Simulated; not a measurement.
# Ba2Pd4Sn4, PBE: a self-consistent calculation at fixed positions

Program: an electronic-structure code (development build), plane waves with its own PAW datasets. The cell is disordered. It was generated, and needn't be a real material.

## Input

Lengths are in Å, energies in eV and positions fractional. Keys for the starting density, mixing and convergence are left out.

```yaml
crystal:
  lattice:
    - [5.729407, 0.965309, 0.594155]
    - [-0.836802, 6.26116, -0.316116]
    - [-0.697116, 0.090443, 6.668253]
  atoms:
    - { symbol: Ba, position: [0.671043, 0.3436, 0.292346] }
    - { symbol: Ba, position: [0.169991, 0.034278, 0.456859] }
    - { symbol: Pd, position: [0.727209, 0.818284, 0.628215] }
    - { symbol: Pd, position: [0.4109, 0.084235, 0.902247] }
    - { symbol: Pd, position: [0.303681, 0.679644, 0.975787] }
    - { symbol: Pd, position: [0.936223, 0.954805, 0.968413] }
    - { symbol: Sn, position: [0.163763, 0.543705, 0.337181] }
    - { symbol: Sn, position: [0.605495, 0.433557, 0.758363] }
    - { symbol: Sn, position: [0.060558, 0.359739, 0.814918] }
    - { symbol: Sn, position: [0.613613, 0.84157, 0.235866] }
kpoints:
  mp_grid: { grid: [3, 3, 3], shift: [0.0, 0.0, 0.5] }
magnetization:
  spin_polarized: false
scf:
  occupations: { method: fermi_dirac }
  lower_state_search: "off"
hamiltonian:
  pseudopotentials: { kind: paw }
  xc: pbe
basis:
  ecutwfc: 420
```

## Result

- Free energy: -63889.0742 eV per cell, -6388.9074 eV per atom (its zero depends on the PAW datasets)
- Energy extrapolated to zero smearing: -63888.9707 eV per cell
- Valence electrons: 148
- k-points at the start of the run: 14
- Spin: not polarised

Electrons near each atom are the smooth valence density's integral over a sphere (radii in Å: Ba 1.40, Pd 1.40, Sn 1.40). The spheres may overlap, only waves up to 11 Å⁻¹ are summed, and the values aren't ionic charges.

| Atom | Electrons |
|---|---|
| Ba 1 | 7.51 |
| Ba 2 | 7.47 |
| Pd 3 | 17.18 |
| Pd 4 | 17.22 |
| Pd 5 | 17.33 |
| Pd 6 | 17.17 |
| Sn 7 | 12.27 |
| Sn 8 | 12.33 |
| Sn 9 | 12.29 |
| Sn 10 | 12.34 |

Long-wave Fourier components of the smooth valence density, as its integral over the cell times exp(-iG·r), in electrons:

| h k l | d, Å | Re | Im |
|---|---|---|---|
| 0 0 1 | 6.704 | 25.0 | 18.2 |
| 0 1 0 | 6.321 | 8.73 | 17.1 |
| 1 0 0 | 5.838 | -7.54 | -0.97 |
| 0 1 -1 | 4.652 | 1.73 | -2.17 |
| 0 1 1 | 4.548 | 21.9 | 2.32 |
| 1 0 1 | 4.407 | -7.46 | -17.6 |
| 1 0 -1 | 4.398 | 2.93 | -15.9 |
| 1 1 0 | 4.351 | -7.38 | 8.00 |
| 1 -1 0 | 4.228 | 6.17 | 15.8 |
| 1 1 -1 | 3.674 | 10.8 | 9.23 |
| 1 1 1 | 3.627 | 22.1 | -0.69 |
| 1 -1 1 | 3.603 | 1.23 | 14.3 |
| 1 -1 -1 | 3.550 | -18.4 | -12.1 |
| 0 0 2 | 3.352 | -0.29 | 25.8 |

This state isn't known to be the ground state.
